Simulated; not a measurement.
# Ta4Sb4Se4Ga, PBE: a self-consistent calculation at fixed positions

Program: an electronic-structure code (development build), plane waves with its own PAW datasets. The cell is a known structure type with other elements put in, at an estimated volume. It was generated, and needn't be a real material.

## Input

Lengths are in Å, energies in eV and positions fractional. Keys for the starting density, mixing and convergence are left out.

```yaml
crystal:
  lattice:
    - [0.0, 5.348619, 5.348619]
    - [5.348619, 0.0, 5.348619]
    - [5.348619, 5.348619, 0.0]
  atoms:
    - { symbol: Ta, position: [0.5985, 0.5985, 0.5985] }
    - { symbol: Ta, position: [0.2045, 0.5985, 0.5985] }
    - { symbol: Ta, position: [0.5985, 0.5985, 0.2045] }
    - { symbol: Ta, position: [0.5985, 0.2045, 0.5985] }
    - { symbol: Sb, position: [0.86367, 0.86367, 0.86367] }
    - { symbol: Sb, position: [0.40899, 0.86367, 0.86367] }
    - { symbol: Sb, position: [0.86367, 0.86367, 0.40899] }
    - { symbol: Sb, position: [0.86367, 0.40899, 0.86367] }
    - { symbol: Se, position: [0.36673, 0.36673, 0.36673] }
    - { symbol: Se, position: [0.89981, 0.36673, 0.36673] }
    - { symbol: Se, position: [0.36673, 0.36673, 0.89981] }
    - { symbol: Se, position: [0.36673, 0.89981, 0.36673] }
    - { symbol: Ga, position: [0.0, 0.0, 0.0] }
kpoints:
  mp_grid: { grid: [3, 3, 3], shift: [0.0, 0.0, 0.0] }
magnetization:
  spin_polarized: false
scf:
  occupations: { method: fermi_dirac }
  lower_state_search: "off"
hamiltonian:
  pseudopotentials: { kind: paw }
  xc: pbe
basis:
  ecutwfc: 420
```

## Result

- Free energy: -91329.6822 eV per cell, -7025.3602 eV per atom (its zero depends on the PAW datasets)
- Energy extrapolated to zero smearing: -91329.5695 eV per cell
- Valence electrons: 189
- k-points at the start of the run: 4
- Spin: not polarised

Electrons near each atom are the smooth valence density's integral over a sphere (radii in Å: Ta 1.40, Sb 1.40, Se 1.40, Ga 1.40). The spheres may overlap, only waves up to 11 Å⁻¹ are summed, and the values aren't ionic charges.

| Atom | Electrons |
|---|---|
| Ta 1 | 11.34 |
| Ta 2 | 11.34 |
| Ta 3 | 11.34 |
| Ta 4 | 11.34 |
| Sb 5 | 13.25 |
| Sb 6 | 13.25 |
| Sb 7 | 13.25 |
| Sb 8 | 13.25 |
| Se 9 | 15.21 |
| Se 10 | 15.21 |
| Se 11 | 15.21 |
| Se 12 | 15.21 |
| Ga 13 | 12.30 |

Long-wave Fourier components of the smooth valence density, as its integral over the cell times exp(-iG·r), in electrons:

| h k l | d, Å | Re | Im |
|---|---|---|---|
| 0 0 1 | 6.176 | -14.5 | 7.17 |
| 0 1 0 | 6.176 | -14.5 | 7.17 |
| 1 0 0 | 6.176 | -14.5 | 7.17 |
| 1 1 1 | 6.176 | -14.5 | -7.17 |
| 0 1 1 | 5.349 | 11.9 | 0.00 |
| 1 0 1 | 5.349 | 11.9 | 0.00 |
| 1 1 0 | 5.349 | 11.9 | 0.00 |
| 0 1 -1 | 3.782 | 15.0 | 0.00 |
| 1 0 -1 | 3.782 | 15.0 | 0.00 |
| 1 1 2 | 3.782 | 15.0 | 0.00 |
| 1 2 1 | 3.782 | 15.0 | 0.00 |
| 1 -1 0 | 3.782 | 15.0 | 0.00 |
| 2 1 1 | 3.782 | 15.0 | 0.00 |
| 0 1 2 | 3.225 | 17.5 | 6.03 |

This state isn't known to be the ground state.
